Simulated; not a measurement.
# Ge2Pr2Au2, PBE: a self-consistent calculation at fixed positions

Program: an electronic-structure code (development build), plane waves with its own PAW datasets. The cell is a known structure type with other elements put in, at an estimated volume. It was generated, and needn't be a real material.

## Input

Lengths are in Å, energies in eV and positions fractional. Keys for the starting density, mixing and convergence are left out.

```yaml
crystal:
  lattice:
    - [4.531426, 0.0, 0.0]
    - [-2.265713, 3.924334, 0.0]
    - [0.0, 0.0, 7.363942]
  atoms:
    - { symbol: Ge, position: [0.3333, 0.6667, 0.2886] }
    - { symbol: Ge, position: [0.6666, 0.3333, 0.7886] }
    - { symbol: Pr, position: [0.0, 0.0, 0.9941], spin: 2, spin_axis: [0.44721, 0.0, 0.89443] }
    - { symbol: Pr, position: [0.0, 0.0, 0.4941], spin: 2, spin_axis: [0.44721, 0.0, -0.89443] }
    - { symbol: Au, position: [0.3333, 0.6667, 0.7] }
    - { symbol: Au, position: [0.6666, 0.3333, 0.2] }
kpoints:
  mp_grid: { grid: [5, 5, 3], shift: [0.0, 0.0, 0.5] }
magnetization:
  noncollinear: true
  spin_orbit: false
scf:
  occupations: { method: fermi_dirac }
hamiltonian:
  pseudopotentials: { kind: paw }
  xc: pbe
basis:
  ecutwfc: 420
```

## Result

- Free energy: -48762.5643 eV per cell, -8127.0941 eV per atom (its zero depends on the PAW datasets)
- Energy extrapolated to zero smearing: -48762.3892 eV per cell
- Valence electrons: 92
- k-points at the start of the run: 75 (the crystal's symmetry wasn't imposed)
- Spin: spinor wavefunctions
- Total spin moment of the cell: about (0.0, 0.0, 4.2) μB

Electrons near each atom are the smooth valence density's integral over a sphere (radii in Å: Ge 1.40, Pr 1.40, Au 1.40). The spheres may overlap, only waves up to 11 Å⁻¹ are summed, and the values aren't ionic charges. The spin moments are the program's own, under a smooth weight round each atom that overlaps its neighbours', so an atom can show some of a neighbour's spin and they needn't add up to the total.

| Atom | Electrons | Spin moment (x, y, z), μB |
|---|---|---|
| Ge 1 | 12.97 | 0.00, 0.00, -0.02 |
| Ge 2 | 12.97 | 0.00, 0.00, -0.02 |
| Pr 3 | 10.48 | 0.00, 0.00, 1.91 |
| Pr 4 | 10.48 | 0.00, 0.00, 1.91 |
| Au 5 | 17.98 | 0.00, 0.00, -0.02 |
| Au 6 | 17.98 | 0.00, 0.00, -0.02 |

Long-wave Fourier components of the smooth valence density, as its integral over the cell times exp(-iG·r), in electrons:

| h k l | d, Å | Re | Im |
|---|---|---|---|
| 0 1 0 | 3.924 | -9.92 | 0.00 |
| 1 0 0 | 3.924 | -9.93 | -0.01 |
| 1 -1 0 | 3.924 | -9.93 | -0.01 |
| 0 0 2 | 3.682 | -26.7 | -4.91 |
| 0 1 1 | 3.463 | -4.02 | -11.4 |
| 0 1 -1 | 3.463 | 4.02 | -11.4 |
| 1 0 1 | 3.463 | 4.02 | 11.4 |
| 1 0 -1 | 3.463 | -4.02 | 11.4 |
| 1 -1 1 | 3.463 | -4.02 | -11.4 |
| 1 -1 -1 | 3.463 | 4.03 | -11.4 |
| 0 1 2 | 2.685 | 25.9 | 2.61 |
| 0 1 -2 | 2.685 | 25.9 | -2.61 |
| 1 0 2 | 2.685 | 25.9 | 2.62 |
| 1 0 -2 | 2.685 | 25.9 | -2.60 |

This state isn't known to be the ground state. An open f shell has many self-consistent states, and a run often ends in a higher one.
